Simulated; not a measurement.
# Si2CaHg2, PBE: a self-consistent calculation at fixed positions

Program: an electronic-structure code (development build), plane waves with its own PAW datasets. The cell is a known structure type with other elements put in, at an estimated volume. It was generated, and needn't be a real material.

## Input

Lengths are in Å, energies in eV and positions fractional. Keys for the starting density, mixing and convergence are left out.

```yaml
crystal:
  lattice:
    - [0.0, 4.458971, 0.0]
    - [4.458971, 0.0, 0.0]
    - [2.229485, 2.229485, -5.518528]
  atoms:
    - { symbol: Si, position: [0.384, 0.384, 0.232] }
    - { symbol: Si, position: [0.616, 0.616, 0.768] }
    - { symbol: Ca, position: [0.0, 0.0, 0.0] }
    - { symbol: Hg, position: [0.75, 0.25, 0.5] }
    - { symbol: Hg, position: [0.25, 0.75, 0.5] }
kpoints:
  mp_grid: { grid: [4, 4, 3], shift: [0.0, 0.0, 0.5] }
magnetization:
  spin_polarized: false
scf:
  occupations: { method: fermi_dirac }
  lower_state_search: "off"
hamiltonian:
  pseudopotentials: { kind: paw }
  xc: pbe
basis:
  ecutwfc: 420
```

## Result

- Free energy: -30715.4670 eV per cell, -6143.0934 eV per atom (its zero depends on the PAW datasets)
- Energy extrapolated to zero smearing: -30715.4392 eV per cell
- Valence electrons: 58
- k-points at the start of the run: 17
- Spin: not polarised

Electrons near each atom are the smooth valence density's integral over a sphere (radii in Å: Si 1.40, Ca 1.40, Hg 1.40). The spheres may overlap, only waves up to 11 Å⁻¹ are summed, and the values aren't ionic charges.

| Atom | Electrons |
|---|---|
| Si 1 | 3.26 |
| Si 2 | 3.26 |
| Ca 3 | 8.34 |
| Hg 4 | 18.75 |
| Hg 5 | 18.75 |

Long-wave Fourier components of the smooth valence density, as its integral over the cell times exp(-iG·r), in electrons:

| h k l | d, Å | Re | Im |
|---|---|---|---|
| 0 0 1 | 5.519 | -25.7 | 0.00 |
| 0 1 0 | 4.134 | 3.85 | 0.00 |
| 1 0 0 | 4.134 | 3.85 | 0.00 |
| 0 1 1 | 4.134 | 3.85 | 0.00 |
| 1 0 1 | 4.134 | 3.85 | 0.00 |
| 1 -1 0 | 3.153 | -17.9 | 0.00 |
| 1 1 1 | 3.153 | -17.9 | 0.00 |
| 0 1 -1 | 2.838 | 6.31 | 0.00 |
| 1 0 -1 | 2.838 | 6.31 | 0.00 |
| 0 1 2 | 2.838 | 6.31 | 0.00 |
| 1 0 2 | 2.838 | 6.31 | 0.00 |
| 0 0 2 | 2.759 | 26.7 | 0.00 |
| 1 1 0 | 2.738 | 28.3 | 0.00 |
| 1 -1 1 | 2.738 | 28.3 | 0.00 |

This state isn't known to be the ground state.
